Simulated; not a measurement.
# Gd2Fe4Al6, PBE: a self-consistent calculation at fixed positions

Program: an electronic-structure code (development build), plane waves with its own PAW datasets. The cell is a known structure type with other elements put in, at an estimated volume. It was generated, and needn't be a real material.

## Input

Lengths are in Å, energies in eV and positions fractional. Keys for the starting density, mixing and convergence are left out.

```yaml
crystal:
  lattice:
    - [2.6388197, 4.57057442, 0.0]
    - [7.91645911, -4.57057442, 0.0]
    - [0.0, 0.0, 4.10484152]
  atoms:
    - { symbol: Gd, position: [0.0, 0.0, 0.0], spin: 7.0 }
    - { symbol: Gd, position: [0.5, 0.5, 0.0], spin: 7.0 }
    - { symbol: Fe, position: [0.0, 0.3333, 0.0], spin: 4.0 }
    - { symbol: Fe, position: [0.5, 0.8333, 0.0], spin: 4.0 }
    - { symbol: Fe, position: [0.49995, 0.16665, 0.0], spin: 4.0 }
    - { symbol: Fe, position: [0.99995, 0.66665, 0.0], spin: 4.0 }
    - { symbol: Al, position: [0.25, 0.25, 0.5] }
    - { symbol: Al, position: [0.75, 0.75, 0.5] }
    - { symbol: Al, position: [0.0, 0.5, 0.5] }
    - { symbol: Al, position: [0.5, 0.0, 0.5] }
    - { symbol: Al, position: [0.25, 0.75, 0.5] }
    - { symbol: Al, position: [0.75, 0.25, 0.5] }
kpoints:
  mp_grid: { grid: [4, 2, 5], shift: [0.0, 0.5, 0.5] }
magnetization:
  spin_polarized: true
scf:
  occupations: { method: fermi_dirac, width: 0.125 }
hamiltonian:
  pseudopotentials: { kind: paw }
  xc: pbe
basis:
  ecutwfc: 420
```

## Result

- Free energy: -39815.6757 eV per cell, -3317.9730 eV per atom (its zero depends on the PAW datasets)
- Energy extrapolated to zero smearing: -39815.3866 eV per cell
- Valence electrons: 118
- k-points at the start of the run: 12
- Spin: collinear
- Total spin moment of the cell: about 21.4 μB

Electrons near each atom are the smooth valence density's integral over a sphere (radii in Å: Gd 1.40, Fe 1.40, Al 1.40). The spheres may overlap, only waves up to 11 Å⁻¹ are summed, and the values aren't ionic charges. The spin moments are the program's own, from other spheres that don't overlap.

| Atom | Electrons | Spin moment, μB |
|---|---|---|
| Gd 1 | 15.73 | 7.00 |
| Gd 2 | 15.73 | 7.00 |
| Fe 3 | 15.74 | 1.80 |
| Fe 4 | 15.74 | 1.80 |
| Fe 5 | 15.74 | 1.80 |
| Fe 6 | 15.74 | 1.80 |
| Al 7 | 2.43 | -0.05 |
| Al 8 | 2.43 | -0.05 |
| Al 9 | 2.43 | -0.05 |
| Al 10 | 2.43 | -0.05 |
| Al 11 | 2.43 | -0.05 |
| Al 12 | 2.43 | -0.05 |

Long-wave Fourier components of the smooth valence density, as its integral over the cell times exp(-iG·r), in electrons:

| h k l | d, Å | Re | Im |
|---|---|---|---|
| 1 -1 0 | 4.571 | -3.09 | 0.00 |
| 0 2 0 | 4.571 | -3.10 | -0.01 |
| 1 1 0 | 4.571 | -3.10 | -0.01 |
| 0 0 1 | 4.105 | 71.4 | 0.00 |
| 1 -1 1 | 3.054 | -0.79 | 0.00 |
| 1 -1 -1 | 3.054 | -0.79 | 0.00 |
| 0 2 1 | 3.054 | -0.80 | -0.01 |
| 0 2 -1 | 3.054 | -0.80 | -0.01 |
| 1 1 1 | 3.054 | -0.80 | -0.01 |
| 1 1 -1 | 3.054 | -0.80 | -0.01 |
| 1 -3 0 | 2.639 | 60.0 | -0.01 |
| 2 0 0 | 2.639 | 60.0 | 0.01 |
| 1 3 0 | 2.639 | 60.0 | 0.03 |
| 2 -2 0 | 2.285 | -3.21 | 0.00 |

This state isn't known to be the ground state.
